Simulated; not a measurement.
# Cu2Ag2Se2Te, r2SCAN: a self-consistent calculation at fixed positions

Program: an electronic-structure code (development build), plane waves with its own PAW datasets. The cell is a crystal's, with a point defect. It was generated, and needn't be a real material.

## Input

Lengths are in Å, energies in eV and positions fractional. Keys for the starting density, mixing and convergence are left out.

```yaml
crystal:
  lattice:
    - [4.500932, 0.157892, -0.012987]
    - [0.156546, 4.375441, -0.087854]
    - [-0.019963, -0.136205, 6.734144]
  atoms:
    - { symbol: Cu, position: [0.24288, 0.754001, 0.116164] }
    - { symbol: Cu, position: [0.740192, 0.284391, 0.895102] }
    - { symbol: Ag, position: [0.244074, 0.220254, 0.442877] }
    - { symbol: Ag, position: [0.741949, 0.731446, 0.536549] }
    - { symbol: Se, position: [0.250893, 0.25477, 0.864993] }
    - { symbol: Se, position: [0.747839, 0.731901, 0.117433] }
    - { symbol: Te, position: [0.255946, 0.769009, 0.7456] }
kpoints:
  mp_grid: { grid: [4, 4, 3], shift: [0.0, 0.5, 0.0] }
magnetization:
  spin_polarized: false
scf:
  occupations: { method: fermi_dirac }
  lower_state_search: "off"
hamiltonian:
  pseudopotentials: { kind: paw }
  xc: r2scan
basis:
  ecutwfc: 500
```

## Result

- Free energy: -46416.3432 eV per cell, -6630.9062 eV per atom (its zero depends on the PAW datasets)
- Energy extrapolated to zero smearing: -46416.2917 eV per cell
- Valence electrons: 124
- k-points at the start of the run: 24
- Spin: not polarised

Electrons near each atom are the smooth valence density's integral over a sphere (radii in Å: Cu 1.40, Ag 1.40, Se 1.40, Te 1.40). The spheres may overlap, only waves up to 11 Å⁻¹ are summed, and the values aren't ionic charges.

| Atom | Electrons |
|---|---|
| Cu 1 | 18.82 |
| Cu 2 | 18.77 |
| Ag 3 | 17.96 |
| Ag 4 | 18.11 |
| Se 5 | 15.82 |
| Se 6 | 15.28 |
| Te 7 | 14.65 |

Long-wave Fourier components of the smooth valence density, as its integral over the cell times exp(-iG·r), in electrons:

| h k l | d, Å | Re | Im |
|---|---|---|---|
| 0 0 1 | 6.730 | 14.5 | 12.0 |
| 1 0 0 | 4.492 | -1.20 | -12.1 |
| 0 1 0 | 4.365 | -2.51 | 12.4 |
| 1 0 -1 | 3.743 | -0.15 | 3.30 |
| 0 1 -1 | 3.731 | -22.8 | 1.18 |
| 1 0 1 | 3.730 | -0.26 | -0.26 |
| 0 1 1 | 3.597 | 13.6 | -2.24 |
| 0 0 2 | 3.365 | 17.4 | 1.82 |
| 1 1 0 | 3.247 | -9.09 | -9.84 |
| 1 -1 0 | 3.026 | 9.04 | -9.42 |
| 1 1 -1 | 2.962 | 29.0 | -6.44 |
| 1 1 1 | 2.888 | 31.1 | 10.9 |
| 1 -1 1 | 2.786 | -28.0 | -10.2 |
| 1 -1 -1 | 2.734 | -29.9 | 6.10 |

This state isn't known to be the ground state.
